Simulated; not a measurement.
# Pr3InO, PBE: a self-consistent calculation at fixed positions

Program: an electronic-structure code (development build), plane waves with its own PAW datasets. The cell is strained, with displaced atoms. It was generated, and needn't be a real material.

## Input

Lengths are in Å, energies in eV and positions fractional. Keys for the starting density, mixing and convergence are left out.

```yaml
crystal:
  lattice:
    - [5.029799, 0.014971, -0.020777]
    - [0.014971, 4.841041, -0.122048]
    - [-0.020777, -0.122048, 4.938539]
  atoms:
    - { symbol: Pr, position: [0.01451, 0.462972, 0.481552] }
    - { symbol: Pr, position: [0.490915, 0.007831, 0.496825] }
    - { symbol: Pr, position: [0.505683, 0.496205, 0.024501] }
    - { symbol: In, position: [0.016908, 0.019551, 0.948182] }
    - { symbol: O, position: [0.519545, 0.517204, 0.480001] }
kpoints:
  mp_grid: { grid: [4, 4, 4], shift: [0.5, 0.5, 0.5] }
magnetization:
  spin_polarized: false
scf:
  occupations: { method: fermi_dirac }
  lower_state_search: "off"
hamiltonian:
  pseudopotentials: { kind: paw }
  xc: pbe
basis:
  ecutwfc: 420
```

## Result

- Free energy: -26971.6164 eV per cell, -5394.3233 eV per atom (its zero depends on the PAW datasets)
- Energy extrapolated to zero smearing: -26971.0636 eV per cell
- Valence electrons: 58
- k-points at the start of the run: 32
- Spin: not polarised

Electrons near each atom are the smooth valence density's integral over a sphere (radii in Å: Pr 1.40, In 1.40, O 0.95). The spheres may overlap, only waves up to 11 Å⁻¹ are summed, and the values aren't ionic charges.

| Atom | Electrons |
|---|---|
| Pr 1 | 10.52 |
| Pr 2 | 10.56 |
| Pr 3 | 10.56 |
| In 4 | 11.53 |
| O 5 | 5.69 |

Long-wave Fourier components of the smooth valence density, as its integral over the cell times exp(-iG·r), in electrons:

| h k l | d, Å | Re | Im |
|---|---|---|---|
| 1 0 0 | 5.030 | -4.18 | -1.54 |
| 0 0 1 | 4.934 | -4.63 | 0.00 |
| 0 1 0 | 4.837 | -3.82 | -3.50 |
| 0 1 -1 | 3.543 | 5.68 | -4.83 |
| 1 0 -1 | 3.537 | 5.86 | -3.97 |
| 1 0 1 | 3.508 | 6.52 | 3.57 |
| 1 1 0 | 3.496 | 6.31 | -4.11 |
| 1 -1 0 | 3.476 | 6.99 | 1.09 |
| 0 1 1 | 3.371 | 6.06 | 5.04 |
| 1 1 -1 | 2.910 | 18.1 | -1.52 |
| 1 -1 1 | 2.883 | 18.0 | 0.41 |
| 1 -1 -1 | 2.802 | 17.1 | -2.76 |
| 1 1 1 | 2.798 | 17.6 | 1.69 |
| 2 0 0 | 2.515 | 22.4 | -2.84 |

This state isn't known to be the ground state.
